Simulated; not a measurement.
# Si2Ir4, PBEsol: a self-consistent calculation at fixed positions

Program: an electronic-structure code (development build), plane waves with its own PAW datasets. The cell is a known structure type with other elements put in, at an estimated volume. It was generated, and needn't be a real material.

## Input

Lengths are in Å, energies in eV and positions fractional. Keys for the starting density, mixing and convergence are left out.

```yaml
crystal:
  lattice:
    - [4.65947196, 0.0, 0.0]
    - [0.0, 4.65947196, 0.0]
    - [0.0, 0.0, 2.96755354]
  atoms:
    - { symbol: Si, position: [0.0, 0.0, 0.0] }
    - { symbol: Si, position: [0.5, 0.5, 0.5] }
    - { symbol: Ir, position: [0.3053, 0.3053, 0.0], spin: 1, spin_axis: [-0.10369, -0.11446, 0.988] }
    - { symbol: Ir, position: [0.1947, 0.8053, 0.5], spin: 1, spin_axis: [0.17144, 0.98518, -0.00526] }
    - { symbol: Ir, position: [0.6947, 0.6947, 0.0], spin: 1, spin_axis: [-0.28241, 0.33982, 0.89709] }
    - { symbol: Ir, position: [0.8053, 0.1947, 0.5], spin: 1, spin_axis: [-0.17682, -0.50068, 0.84738] }
kpoints:
  mp_grid: { grid: [4, 4, 6], shift: [0.5, 0.5, 0.0] }
magnetization:
  noncollinear: true
  spin_orbit: false
scf:
  occupations: { method: gaussian, width: 0.0128 }
hamiltonian:
  pseudopotentials: { kind: paw }
  xc: pbesol
basis:
  ecutwfc: 420
```

## Result

- Free energy: -48419.6072 eV per cell, -8069.9345 eV per atom (its zero depends on the PAW datasets)
- Energy extrapolated to zero smearing: -48419.6070 eV per cell
- Valence electrons: 76
- k-points at the start of the run: 64
- Spin: spinor wavefunctions
- Total spin moment of the cell: about (0.0, 0.1, 0.2) μB

Electrons near each atom are the smooth valence density's integral over a sphere (radii in Å: Si 1.40, Ir 1.40). The spheres may overlap, only waves up to 11 Å⁻¹ are summed, and the values aren't ionic charges. The spin moments are the program's own, under a smooth weight round each atom that overlaps its neighbours', so an atom can show some of a neighbour's spin and they needn't add up to the total.

| Atom | Electrons | Spin moment (x, y, z), μB |
|---|---|---|
| Si 1 | 9.60 | 0.00, 0.01, 0.02 |
| Si 2 | 9.60 | 0.00, 0.01, 0.02 |
| Ir 3 | 17.41 | -0.01, 0.01, 0.05 |
| Ir 4 | 17.41 | -0.01, 0.01, 0.05 |
| Ir 5 | 17.41 | -0.01, 0.01, 0.05 |
| Ir 6 | 17.41 | -0.01, 0.01, 0.05 |

Long-wave Fourier components of the smooth valence density, as the integral over the cell of the density times exp(-iG·r), in electrons:

| h k l | d, Å | Re | Im |
|---|---|---|---|
| 1 1 0 | 3.295 | 8.15 | 0.00 |
| 1 -1 0 | 3.295 | 8.15 | 0.00 |
| 0 1 1 | 2.503 | -9.76 | 0.00 |
| 0 1 -1 | 2.503 | -9.76 | 0.00 |
| 1 0 1 | 2.503 | -9.76 | 0.00 |
| 1 0 -1 | 2.503 | -9.76 | 0.00 |
| 0 2 0 | 2.330 | -21.6 | 0.00 |
| 2 0 0 | 2.330 | -21.6 | 0.00 |
| 1 1 1 | 2.205 | -24.0 | 0.00 |
| 1 1 -1 | 2.205 | -24.0 | 0.00 |
| 1 -1 1 | 2.205 | 24.0 | 0.00 |
| 1 -1 -1 | 2.205 | 24.0 | 0.00 |
| 1 2 0 | 2.084 | 15.0 | 0.00 |
| 1 -2 0 | 2.084 | -15.0 | 0.00 |

This state isn't known to be the ground state.
